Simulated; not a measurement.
# Sn3Zn3Ho3, PBE: a self-consistent calculation at fixed positions

Program: an electronic-structure code (development build), plane waves with its own PAW datasets. The cell is a known structure type with other elements put in, at an estimated volume. It was generated, and needn't be a real material.

## Input

Lengths are in Å, energies in eV and positions fractional. Keys for the starting density, mixing and convergence are left out.

```yaml
crystal:
  lattice:
    - [3.76221991, 6.51635481, 0.0]
    - [-3.76221991, 6.51635481, 0.0]
    - [0.0, 0.0, 3.76072475]
  atoms:
    - { symbol: Sn, position: [0.73784, 0.26216, 0.5] }
    - { symbol: Sn, position: [0.26216, 0.0, 0.5] }
    - { symbol: Sn, position: [0.0, 0.73784, 0.5] }
    - { symbol: Zn, position: [0.0, 0.0, 0.0] }
    - { symbol: Ho, position: [0.40395, 0.59605, 0.0], spin: 4.0 }
    - { symbol: Ho, position: [0.59605, 0.0, 0.0], spin: 4.0 }
    - { symbol: Ho, position: [0.0, 0.40395, 0.0], spin: 4.0 }
    - { symbol: Zn, position: [0.3333, 0.3334, 0.5] }
    - { symbol: Zn, position: [0.6667, 0.6666, 0.5] }
kpoints:
  mp_grid: { grid: [3, 3, 5], shift: [0.0, 0.0, 0.0] }
magnetization:
  spin_polarized: true
scf:
  occupations: { method: fermi_dirac }
hamiltonian:
  pseudopotentials: { kind: paw }
  xc: pbe
basis:
  ecutwfc: 420
```

## Result

- Free energy: -61990.9241 eV per cell, -6887.8805 eV per atom (its zero depends on the PAW datasets)
- Energy extrapolated to zero smearing: -61990.6875 eV per cell
- Valence electrons: 141
- k-points at the start of the run: 23 (the crystal's symmetry wasn't imposed)
- Spin: collinear
- Total spin moment of the cell: about 10.9 μB

Electrons near each atom are the smooth valence density's integral over a sphere (radii in Å: Sn 1.40, Zn 1.40, Ho 1.40). The spheres may overlap, only waves up to 11 Å⁻¹ are summed, and the values aren't ionic charges. The spin moments are the program's own, from other spheres that don't overlap.

| Atom | Electrons | Spin moment, μB |
|---|---|---|
| Sn 1 | 12.43 | 0.00 |
| Sn 2 | 12.43 | 0.00 |
| Sn 3 | 12.43 | 0.00 |
| Zn 4 | 11.60 | 0.00 |
| Ho 5 | 18.98 | 3.53 |
| Ho 6 | 18.98 | 3.53 |
| Ho 7 | 18.98 | 3.53 |
| Zn 8 | 11.47 | 0.01 |
| Zn 9 | 11.47 | 0.01 |

Long-wave Fourier components of the smooth valence density, as its integral over the cell times exp(-iG·r), in electrons:

| h k l | d, Å | Re | Im |
|---|---|---|---|
| 0 1 0 | 6.516 | -1.79 | 0.00 |
| 1 0 0 | 6.516 | -1.78 | 0.00 |
| 1 1 0 | 6.516 | -1.78 | 0.00 |
| 1 -1 0 | 3.762 | -2.65 | 11.2 |
| 1 2 0 | 3.762 | -2.65 | 11.2 |
| 2 1 0 | 3.762 | -2.65 | -11.2 |
| 0 0 1 | 3.761 | 7.97 | 0.00 |
| 0 2 0 | 3.258 | 15.8 | 0.00 |
| 2 0 0 | 3.258 | 15.8 | 0.00 |
| 2 2 0 | 3.258 | 15.8 | 0.00 |
| 0 1 1 | 3.257 | 0.96 | 0.00 |
| 0 1 -1 | 3.257 | 0.95 | 0.00 |
| 1 0 1 | 3.257 | 0.95 | 0.00 |
| 1 0 -1 | 3.257 | 0.95 | 0.00 |

This state isn't known to be the ground state. An open f shell has many self-consistent states, and a run often ends in a higher one.
